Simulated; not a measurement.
# Pd3H3Y3, PBE with spin-orbit coupling: a self-consistent calculation at fixed positions

Program: an electronic-structure code (development build), plane waves with its own PAW datasets. The cell is a known structure type with other elements put in, then strained and with its atoms displaced. It was generated, and needn't be a real material.

## Input

Lengths are in Å, energies in eV and positions fractional. Keys for the starting density, mixing and convergence are left out.

```yaml
crystal:
  lattice:
    - [3.426997, 6.056844, -0.000786]
    - [-3.43444, 6.061141, -0.03922]
    - [0.018607, -0.011182, 3.343368]
  atoms:
    - { symbol: Pd, position: [0.003153, 0.988662, 0.481754] }
    - { symbol: H, position: [0.2283, 0.765273, 0.986772] }
    - { symbol: H, position: [0.765207, 0.998975, 0.99667] }
    - { symbol: H, position: [0.997069, 0.235183, 0.019763] }
    - { symbol: Pd, position: [0.340696, 0.32201, 0.036795] }
    - { symbol: Pd, position: [0.663546, 0.685467, 0.98547] }
    - { symbol: "Y", position: [0.561426, 0.421142, 0.4576] }
    - { symbol: "Y", position: [0.393178, 0.007123, 0.49902] }
    - { symbol: "Y", position: [0.024305, 0.579995, 0.523563] }
kpoints:
  mp_grid: { grid: [3, 3, 5], shift: [0.0, 0.0, 0.5] }
magnetization:
  noncollinear: true
  spin_orbit: true
scf:
  occupations: { method: gaussian, width: 0.0503 }
hamiltonian:
  pseudopotentials: { kind: paw_fr }
  xc: pbe
basis:
  ecutwfc: 420
```

## Result

- Free energy: -32520.3550 eV per cell, -3613.3728 eV per atom (its zero depends on the PAW datasets)
- Energy extrapolated to zero smearing: -32520.3528 eV per cell
- Valence electrons: 90
- k-points at the start of the run: 23
- Spin: spinor wavefunctions, with every site's spin moment under 0.01 μB

Electrons near each atom are the smooth valence density's integral over a sphere (radii in Å: Pd 1.40, H 0.66, Y 1.40). The spheres may overlap, only waves up to 11 Å⁻¹ are summed, and the values aren't ionic charges.

| Atom | Electrons |
|---|---|
| Pd 1 | 17.18 |
| H 2 | 0.52 |
| H 3 | 0.51 |
| H 4 | 0.52 |
| Pd 5 | 17.83 |
| Pd 6 | 17.55 |
| Y 7 | 9.15 |
| Y 8 | 9.20 |
| Y 9 | 9.16 |

Long-wave Fourier components of the smooth valence density, as its integral over the cell times exp(-iG·r), in electrons:

| h k l | d, Å | Re | Im |
|---|---|---|---|
| 1 1 0 | 6.059 | -6.02 | 2.67 |
| 0 1 0 | 5.973 | -2.95 | 1.15 |
| 1 0 0 | 5.968 | -6.16 | -3.58 |
| 1 2 0 | 3.483 | 30.1 | -11.2 |
| 2 1 0 | 3.479 | 29.9 | 9.84 |
| 1 -1 0 | 3.431 | 31.4 | -10.3 |
| 0 0 1 | 3.343 | -2.93 | -3.94 |
| 2 2 0 | 3.029 | 10.1 | 2.96 |
| 0 2 0 | 2.987 | 6.59 | 1.90 |
| 2 0 0 | 2.984 | 10.7 | -0.32 |
| 1 1 -1 | 2.935 | -22.5 | 1.44 |
| 0 1 -1 | 2.934 | -11.9 | -0.16 |
| 1 0 1 | 2.925 | -21.4 | 4.22 |
| 1 1 1 | 2.919 | -17.0 | -3.33 |

This state isn't known to be the ground state.
